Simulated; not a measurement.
# DyAs, PBE: a self-consistent calculation at fixed positions

Program: an electronic-structure code (development build), plane waves with its own PAW datasets. The cell is a known structure type with other elements put in, then strained and with its atoms displaced. It was generated, and needn't be a real material.

## Input

Lengths are in Å, energies in eV and positions fractional. Keys for the starting density, mixing and convergence are left out.

```yaml
crystal:
  lattice:
    - [0.004259, 2.966254, 2.973014]
    - [2.975338, 0.004441, 2.972833]
    - [2.976455, 2.96719, 0.003323]
  atoms:
    - { symbol: Dy, position: [0.924045, 0.941907, 0.078483] }
    - { symbol: As, position: [0.5964, 0.413893, 0.385938] }
kpoints:
  mp_grid: { grid: [5, 5, 5], shift: [0.5, 0.0, 0.5] }
magnetization:
  spin_polarized: false
scf:
  occupations: { method: fermi_dirac }
  lower_state_search: "off"
hamiltonian:
  pseudopotentials: { kind: paw }
  xc: pbe
basis:
  ecutwfc: 420
```

## Result

- Free energy: -15459.1505 eV per cell, -7729.5752 eV per atom (its zero depends on the PAW datasets)
- Energy extrapolated to zero smearing: -15458.7878 eV per cell
- Valence electrons: 35
- k-points at the start of the run: 63
- Spin: not polarised

Electrons near each atom are the smooth valence density's integral over a sphere (radii in Å: Dy 1.40, As 1.40). The spheres may overlap, only waves up to 11 Å⁻¹ are summed, and the values aren't ionic charges.

| Atom | Electrons |
|---|---|
| Dy 1 | 18.08 |
| As 2 | 14.37 |

Long-wave Fourier components of the smooth valence density, as its integral over the cell times exp(-iG·r), in electrons:

| h k l | d, Å | Re | Im |
|---|---|---|---|
| 1 1 1 | 3.434 | 4.24 | -1.97 |
| 0 0 1 | 3.429 | 3.86 | -13.8 |
| 1 0 0 | 3.427 | 3.21 | 12.7 |
| 0 1 0 | 3.427 | 3.47 | -0.75 |
| 0 1 1 | 2.974 | 15.4 | 7.96 |
| 1 1 0 | 2.971 | 18.4 | 8.68 |
| 1 0 1 | 2.965 | 22.6 | 0.92 |
| 1 2 1 | 2.103 | 9.64 | 12.9 |
| 1 1 2 | 2.101 | 10.6 | 5.98 |
| 1 0 -1 | 2.101 | 7.00 | 0.34 |
| 2 1 1 | 2.100 | 13.7 | 7.11 |
| 1 -1 0 | 2.098 | 12.1 | -5.75 |
| 0 1 -1 | 2.097 | 13.4 | 5.64 |
| 1 2 2 | 1.794 | 9.42 | -4.20 |

This state isn't known to be the ground state.
